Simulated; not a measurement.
# As4K4, a composed functional: a self-consistent calculation at fixed positions

Program: an electronic-structure code (development build), plane waves with its own PAW datasets. The system is an isolated atom, molecule or cluster in a periodic box.

## Input

Lengths are in Å, energies in eV and positions fractional. Keys for the starting density, mixing and convergence are left out.

```yaml
crystal:
  lattice:
    - [14.240714, 0.0, 0.0]
    - [0.0, 13.634249, 0.0]
    - [0.0, 0.0, 13.785083]
  atoms:
    - { symbol: As, position: [0.722783978, 0.47730879, 0.575002558] }
    - { symbol: K, position: [0.642588485, 0.289546866, 0.43185421] }
    - { symbol: As, position: [0.45081266, 0.349405935, 0.306451899] }
    - { symbol: K, position: [0.556585034, 0.584351174, 0.713621314] }
    - { symbol: As, position: [0.364176598, 0.64487414, 0.585859582] }
    - { symbol: K, position: [0.528946238, 0.544372994, 0.436242039] }
    - { symbol: K, position: [0.277216022, 0.457235123, 0.448676771] }
    - { symbol: As, position: [0.593909083, 0.710453134, 0.286378686] }
kpoints:
  mp_grid: { grid: [1, 1, 1], shift: [0.0, 0.0, 0.0] }
magnetization:
  spin_polarized: false
scf:
  occupations: { method: fermi_dirac }
  lower_state_search: "off"
hamiltonian:
  pseudopotentials: { kind: paw }
  xc:
    exchange: { pbe: { weight: 1.0, kappa: 0.807, mu: 0.1911 } }
    correlation: lda
basis:
  ecutwfc: 420
```

## Result

- Free energy: -25715.1209 eV per cell, -3214.3901 eV per atom (its zero depends on the PAW datasets)
- Energy extrapolated to zero smearing: -25714.5449 eV per cell
- Valence electrons: 96
- k-points at the start of the run: 1
- Spin: not polarised

Electrons near each atom are the smooth valence density's integral over a sphere (radii in Å: As 1.40, K 1.40). The spheres may overlap, only waves up to 11 Å⁻¹ are summed, and the values aren't ionic charges.

| Atom | Electrons |
|---|---|
| As 1 | 13.66 |
| K 2 | 7.80 |
| As 3 | 13.67 |
| K 4 | 7.80 |
| As 5 | 13.67 |
| K 6 | 7.85 |
| K 7 | 7.79 |
| As 8 | 13.55 |

Long-wave Fourier components of the smooth valence density, as its integral over the cell times exp(-iG·r), in electrons:

| h k l | d, Å | Re | Im |
|---|---|---|---|
| 1 0 0 | 14.241 | -62.0 | 9.89 |
| 0 0 1 | 13.785 | -60.0 | -15.3 |
| 0 1 0 | 13.634 | -61.9 | 8.25 |
| 1 0 1 | 9.905 | 34.0 | 13.3 |
| 1 0 -1 | 9.905 | 32.5 | -21.1 |
| 1 1 0 | 9.848 | 38.0 | -13.0 |
| 1 -1 0 | 9.848 | 34.9 | 3.59 |
| 0 1 1 | 9.694 | 33.1 | -1.22 |
| 0 1 -1 | 9.694 | 51.9 | -0.93 |
| 1 1 1 | 8.013 | -15.5 | 14.7 |
| 1 1 -1 | 8.013 | -44.9 | -3.71 |
| 1 -1 1 | 8.013 | -13.3 | -17.5 |
| 1 -1 -1 | 8.013 | -11.5 | 16.7 |
| 2 0 0 | 7.120 | 5.81 | -7.91 |

This state isn't known to be the ground state.
